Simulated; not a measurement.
# O4CaGeLi2, revPBE: a self-consistent calculation at fixed positions

Program: an electronic-structure code (development build), plane waves with its own PAW datasets. The cell is a known structure type with other elements put in, at an estimated volume, with no exact symmetry. It was generated, and needn't be a real material.

## Input

Lengths are in Å, energies in eV and positions fractional. Keys for the starting density, mixing and convergence are left out.

```yaml
crystal:
  lattice:
    - [-2.60600894, 2.6784283, 3.38051575]
    - [2.59344028, -2.64506594, 3.34471138]
    - [2.55699392, 2.59605194, -3.3545089]
  atoms:
    - { symbol: O, position: [0.346284, 0.341353, 0.386229] }
    - { symbol: O, position: [0.716634, 0.145881, 0.107801] }
    - { symbol: O, position: [0.945635, 0.905627, 0.590972] }
    - { symbol: O, position: [0.051832, 0.670905, 0.98379] }
    - { symbol: Ca, position: [0.475101, 0.46085, 0.969252] }
    - { symbol: Ge, position: [0.023928, 0.007702, 0.018064] }
    - { symbol: Li, position: [0.767072, 0.273959, 0.50548] }
    - { symbol: Li, position: [0.259435, 0.708906, 0.508278] }
kpoints:
  mp_grid: { grid: [4, 5, 5], shift: [0.5, 0.5, 0.5] }
magnetization:
  spin_polarized: false
scf:
  occupations: { method: fermi_dirac }
  lower_state_search: "off"
hamiltonian:
  pseudopotentials: { kind: paw }
  xc: revpbe
basis:
  ecutwfc: 420
```

## Result

- Free energy: -8810.6241 eV per cell, -1101.3280 eV per atom (its zero depends on the PAW datasets)
- Energy extrapolated to zero smearing: -8810.6241 eV per cell
- Valence electrons: 54
- k-points at the start of the run: 50
- Spin: not polarised

Electrons near each atom are the smooth valence density's integral over a sphere (radii in Å: O 0.95, Ca 1.40, Ge 1.40, Li 1.40). The spheres may overlap, only waves up to 11 Å⁻¹ are summed, and the values aren't ionic charges.

| Atom | Electrons |
|---|---|
| O 1 | 5.88 |
| O 2 | 5.73 |
| O 3 | 5.74 |
| O 4 | 5.87 |
| Ca 5 | 8.50 |
| Ge 6 | 15.50 |
| Li 7 | 4.35 |
| Li 8 | 3.41 |

Long-wave Fourier components of the smooth valence density, as the integral over the cell of the density times exp(-iG·r), in electrons:

| h k l | d, Å | Re | Im |
|---|---|---|---|
| 1 0 0 | 4.170 | 10.0 | -1.78 |
| 0 1 -1 | 4.130 | 11.1 | 0.67 |
| 1 0 -1 | 4.096 | 6.38 | -1.91 |
| 0 1 0 | 4.082 | 5.48 | -3.34 |
| 1 -1 0 | 3.720 | 14.6 | -3.84 |
| 0 0 1 | 3.650 | 13.5 | -3.05 |
| 1 1 -1 | 3.362 | 10.1 | 0.64 |
| 1 -1 1 | 2.637 | 6.38 | -0.95 |
| 1 -1 -1 | 2.575 | 2.68 | -3.54 |
| 2 0 -1 | 2.506 | 15.1 | -15.3 |
| 0 2 -1 | 2.482 | 14.8 | -12.4 |
| 1 1 0 | 2.478 | 18.7 | 13.8 |
| 1 1 -2 | 2.468 | 15.8 | 13.0 |
| 2 -1 0 | 2.239 | 1.33 | -9.87 |

This state isn't known to be the ground state.
